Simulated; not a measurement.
# Dy2Ag4In2, PBE: a self-consistent calculation at fixed positions

Program: an electronic-structure code (development build), plane waves with its own PAW datasets. The cell is a slab in vacuum. It was generated, and needn't be a real material.

## Input

Lengths are in Å, energies in eV and positions fractional. Keys for the starting density, mixing and convergence are left out.

```yaml
crystal:
  lattice:
    - [6.79228, 0.0, 0.0]
    - [-0.037783, -4.698361, 0.0]
    - [0.0, 0.0, 17.088271]
  atoms:
    - { symbol: Dy, position: [0.257857, 0.271155, 0.068076] }
    - { symbol: Dy, position: [0.747421, 0.775486, 0.211273] }
    - { symbol: Ag, position: [0.476846, 0.77368, 0.072689] }
    - { symbol: Ag, position: [0.986116, 0.263441, 0.202864] }
    - { symbol: Ag, position: [0.994824, 0.762776, 0.068213] }
    - { symbol: Ag, position: [0.482688, 0.258223, 0.202271] }
    - { symbol: In, position: [0.747206, 0.280851, 0.08264] }
    - { symbol: In, position: [0.230334, 0.759282, 0.202631] }
kpoints:
  mp_grid: { grid: [3, 4, 1], shift: [0.5, 0.5, 0.0] }
magnetization:
  spin_polarized: false
scf:
  occupations: { method: fermi_dirac }
  lower_state_search: "off"
hamiltonian:
  pseudopotentials: { kind: paw }
  xc: pbe
basis:
  ecutwfc: 420
```

## Result

- Free energy: -62760.0180 eV per cell, -7845.0023 eV per atom (its zero depends on the PAW datasets)
- Energy extrapolated to zero smearing: -62759.1980 eV per cell
- Valence electrons: 142
- k-points at the start of the run: 6
- Spin: not polarised

Electrons near each atom are the smooth valence density's integral over a sphere (radii in Å: Dy 1.40, Ag 1.40, In 1.40). The spheres may overlap, only waves up to 11 Å⁻¹ are summed, and the values aren't ionic charges.

| Atom | Electrons |
|---|---|
| Dy 1 | 18.04 |
| Dy 2 | 17.99 |
| Ag 3 | 18.18 |
| Ag 4 | 18.23 |
| Ag 5 | 18.14 |
| Ag 6 | 18.19 |
| In 7 | 11.61 |
| In 8 | 11.56 |

Long-wave Fourier components of the smooth valence density, as its integral over the cell times exp(-iG·r), in electrons:

| h k l | d, Å | Re | Im |
|---|---|---|---|
| 0 0 1 | 17.088 | 82.3 | -97.6 |
| 0 0 2 | 8.544 | -15.1 | -87.9 |
| 1 0 0 | 6.792 | 0.27 | -2.23 |
| 1 0 1 | 6.312 | 2.99 | -7.22 |
| 1 0 -1 | 6.312 | -3.64 | -6.60 |
| 0 0 3 | 5.696 | -33.3 | -19.4 |
| 1 0 2 | 5.317 | -4.00 | -11.6 |
| 1 0 -2 | 5.317 | 2.42 | -13.0 |
| 0 1 0 | 4.698 | 0.54 | -0.04 |
| 0 1 1 | 4.530 | -3.60 | 2.42 |
| 0 1 -1 | 4.530 | 3.28 | 3.76 |
| 1 0 3 | 4.364 | -11.9 | -5.44 |
| 1 0 -3 | 4.364 | 12.7 | -9.06 |
| 0 0 4 | 4.272 | 10.5 | -3.44 |

This state isn't known to be the ground state.
